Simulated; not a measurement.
# Ag2SeCl2, HSE06: a self-consistent calculation at fixed positions

Program: an electronic-structure code (development build), plane waves with its own PAW datasets. The cell is a known structure type with other elements put in, at an estimated volume. It was generated, and needn't be a real material.

## Input

Lengths are in Å, energies in eV and positions fractional. Keys for the starting density, mixing and convergence are left out.

```yaml
crystal:
  lattice:
    - [0.0, 4.298836, 0.0]
    - [4.298836, 0.0, 0.0]
    - [2.149418, 2.149418, -5.742091]
  atoms:
    - { symbol: Ag, position: [0.75, 0.25, 0.5] }
    - { symbol: Ag, position: [0.25, 0.75, 0.5] }
    - { symbol: Se, position: [0.0, 0.0, 0.0] }
    - { symbol: Cl, position: [0.378, 0.378, 0.244] }
    - { symbol: Cl, position: [0.622, 0.622, 0.756] }
kpoints:
  mp_grid: { grid: [3, 3, 2], shift: [0, 0, 0] }
magnetization:
  spin_polarized: false
scf:
  occupations: { method: cold, width: 0.0242 }
hamiltonian:
  pseudopotentials: { kind: paw }
  xc: hse06
basis:
  ecutwfc: 420
```

## Result

The hybrid ran on the mesh above. Its free energy and density were then corrected to a 5×5×3 mesh, by adding the change that a PBE run showed between the two meshes.

- Free energy: -22816.7278 eV per cell, -4563.3456 eV per atom (its zero depends on the PAW datasets)
- Valence electrons: 68
- k-points at the start of the run: 8
- Spin: not polarised

Electrons near each atom are the smooth valence density's integral over a sphere (radii in Å: Ag 1.40, Se 1.40, Cl 1.28). The spheres may overlap, only waves up to 11 Å⁻¹ are summed, and the values aren't ionic charges.

| Atom | Electrons |
|---|---|
| Ag 1 | 17.99 |
| Ag 2 | 17.99 |
| Se 3 | 14.55 |
| Cl 4 | 6.22 |
| Cl 5 | 6.22 |

Long-wave Fourier components of the smooth valence density, as its integral over the cell times exp(-iG·r), in electrons:

| h k l | d, Å | Re | Im |
|---|---|---|---|
| 0 0 1 | 5.742 | -18.9 | 0.00 |
| 0 1 0 | 4.026 | 5.81 | 0.00 |
| 0 1 1 | 4.026 | 5.79 | 0.00 |
| 1 0 0 | 4.026 | 5.81 | 0.00 |
| 1 0 1 | 4.026 | 5.79 | 0.00 |
| 1 1 1 | 3.040 | -7.46 | 0.00 |
| 1 -1 0 | 3.040 | -7.51 | 0.00 |
| 0 0 2 | 2.871 | 28.3 | 0.00 |
| 0 1 2 | 2.859 | 14.7 | 0.00 |
| 0 1 -1 | 2.859 | 14.7 | 0.00 |
| 1 0 2 | 2.859 | 14.7 | 0.00 |
| 1 0 -1 | 2.859 | 14.7 | 0.00 |
| 1 1 0 | 2.687 | 33.5 | 0.00 |
| 1 1 2 | 2.687 | 33.5 | 0.00 |

This state isn't known to be the ground state.
